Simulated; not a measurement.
# InZr3, r2SCAN: a self-consistent calculation at fixed positions

Program: an electronic-structure code (development build), plane waves with its own PAW datasets. The cell is a known structure type with other elements put in, at an estimated volume, with no exact symmetry. It was generated, and needn't be a real material.

## Input

Lengths are in Å, energies in eV and positions fractional. Keys for the starting density, mixing and convergence are left out.

```yaml
crystal:
  lattice:
    - [4.26947973, -0.02012982, 0.0917338]
    - [-0.02012982, 4.53300939, 0.04547074]
    - [0.0917338, 0.04547074, 4.43959709]
  atoms:
    - { symbol: In, position: [0.968474, 0.95362, 0.031647] }
    - { symbol: Zr, position: [0.011625, 0.529725, 0.535933] }
    - { symbol: Zr, position: [0.462221, 0.004279, 0.518743] }
    - { symbol: Zr, position: [0.516507, 0.508955, 0.018783] }
kpoints:
  mp_grid: { grid: [4, 4, 4], shift: [0.0, 0.0, 0.0] }
magnetization:
  spin_polarized: false
scf:
  occupations: { method: fermi_dirac, width: 0.0162 }
  lower_state_search: "off"
hamiltonian:
  pseudopotentials: { kind: paw }
  xc: r2scan
basis:
  ecutwfc: 500
```

## Result

- Free energy: -18197.3942 eV per cell, -4549.3485 eV per atom (its zero depends on the PAW datasets)
- Energy extrapolated to zero smearing: -18197.3923 eV per cell
- Valence electrons: 49
- k-points at the start of the run: 36
- Spin: not polarised

Electrons near each atom are the smooth valence density's integral over a sphere (radii in Å: In 1.40, Zr 1.40). The spheres may overlap, only waves up to 11 Å⁻¹ are summed, and the values aren't ionic charges.

| Atom | Electrons |
|---|---|
| In 1 | 11.79 |
| Zr 2 | 10.17 |
| Zr 3 | 10.11 |
| Zr 4 | 10.13 |

Long-wave Fourier components of the smooth valence density, as its integral over the cell times exp(-iG·r), in electrons:

| h k l | d, Å | Re | Im |
|---|---|---|---|
| 0 1 0 | 4.532 | 1.17 | 4.79 |
| 0 0 1 | 4.436 | 1.46 | -0.06 |
| 1 0 0 | 4.266 | 1.53 | 0.22 |
| 0 1 1 | 3.203 | 1.34 | 0.18 |
| 1 0 1 | 3.142 | 2.13 | 3.93 |
| 0 1 -1 | 3.138 | 0.86 | 3.01 |
| 1 -1 0 | 3.122 | 1.97 | -3.30 |
| 1 1 0 | 3.091 | 1.10 | 2.98 |
| 1 0 -1 | 3.012 | 0.87 | 4.03 |
| 1 1 1 | 2.591 | 20.1 | -1.29 |
| 1 -1 1 | 2.573 | 20.6 | -2.51 |
| 1 -1 -1 | 2.533 | 19.8 | 4.32 |
| 1 1 -1 | 2.485 | 18.2 | 5.07 |
| 0 2 0 | 2.266 | 16.2 | 0.94 |

This state isn't known to be the ground state.
